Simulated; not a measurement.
# Pb4Ru2, PBE: a self-consistent calculation at fixed positions

Program: an electronic-structure code (development build), plane waves with its own PAW datasets. The cell is a known structure type with other elements put in, then strained and with its atoms displaced. It was generated, and needn't be a real material.

## Input

Lengths are in Å, energies in eV and positions fractional. Keys for the starting density, mixing and convergence are left out.

```yaml
crystal:
  lattice:
    - [-3.329688, 3.415963, 2.8778]
    - [3.47275, -3.353688, 2.968463]
    - [3.360743, 3.384743, -2.807912]
  atoms:
    - { symbol: Pb, position: [0.682682, 0.169478, 0.82332] }
    - { symbol: Pb, position: [0.182925, 0.355429, 0.506049] }
    - { symbol: Pb, position: [0.345974, 0.826956, 0.178936] }
    - { symbol: Pb, position: [0.805425, 0.629925, 0.477483] }
    - { symbol: Ru, position: [0.264111, 0.262643, 0.004526] }
    - { symbol: Ru, position: [0.743014, 0.747872, 0.99004] }
kpoints:
  mp_grid: { grid: [4, 4, 4], shift: [0.5, 0.5, 0.5] }
magnetization:
  spin_polarized: false
scf:
  occupations: { method: methfessel_paxton, width: 0.0119 }
  lower_state_search: "off"
hamiltonian:
  pseudopotentials: { kind: paw }
  xc: pbe
basis:
  ecutwfc: 420
```

## Result

- Free energy: -59381.0922 eV per cell, -9896.8487 eV per atom (its zero depends on the PAW datasets)
- Energy extrapolated to zero smearing: -59381.0921 eV per cell
- Valence electrons: 88
- k-points at the start of the run: 32
- Spin: not polarised

Electrons near each atom are the smooth valence density's integral over a sphere (radii in Å: Pb 1.40, Ru 1.40). The spheres may overlap, only waves up to 11 Å⁻¹ are summed, and the values aren't ionic charges.

| Atom | Electrons |
|---|---|
| Pb 1 | 12.07 |
| Pb 2 | 12.08 |
| Pb 3 | 12.07 |
| Pb 4 | 12.09 |
| Ru 5 | 15.05 |
| Ru 6 | 15.03 |

Long-wave Fourier components of the smooth valence density, as its integral over the cell times exp(-iG·r), in electrons:

| h k l | d, Å | Re | Im |
|---|---|---|---|
| 0 0 1 | 4.838 | 14.2 | -0.72 |
| 1 -1 0 | 4.798 | 14.7 | 2.33 |
| 0 1 0 | 4.547 | -4.80 | -0.47 |
| 1 0 0 | 4.476 | -4.00 | 1.21 |
| 0 1 -1 | 4.386 | -0.08 | -0.28 |
| 1 0 -1 | 4.337 | 1.67 | -0.78 |
| 1 -1 -1 | 3.414 | 7.55 | 1.00 |
| 1 -1 1 | 3.400 | 5.36 | 0.99 |
| 1 1 -1 | 2.920 | 9.70 | 0.78 |
| 0 1 1 | 2.771 | 21.7 | 1.03 |
| 1 0 1 | 2.751 | -19.5 | 0.98 |
| 1 -2 0 | 2.735 | -19.8 | 1.39 |
| 1 -2 1 | 2.695 | 21.3 | -0.96 |
| 2 -1 0 | 2.689 | 18.2 | -0.89 |

This state isn't known to be the ground state.
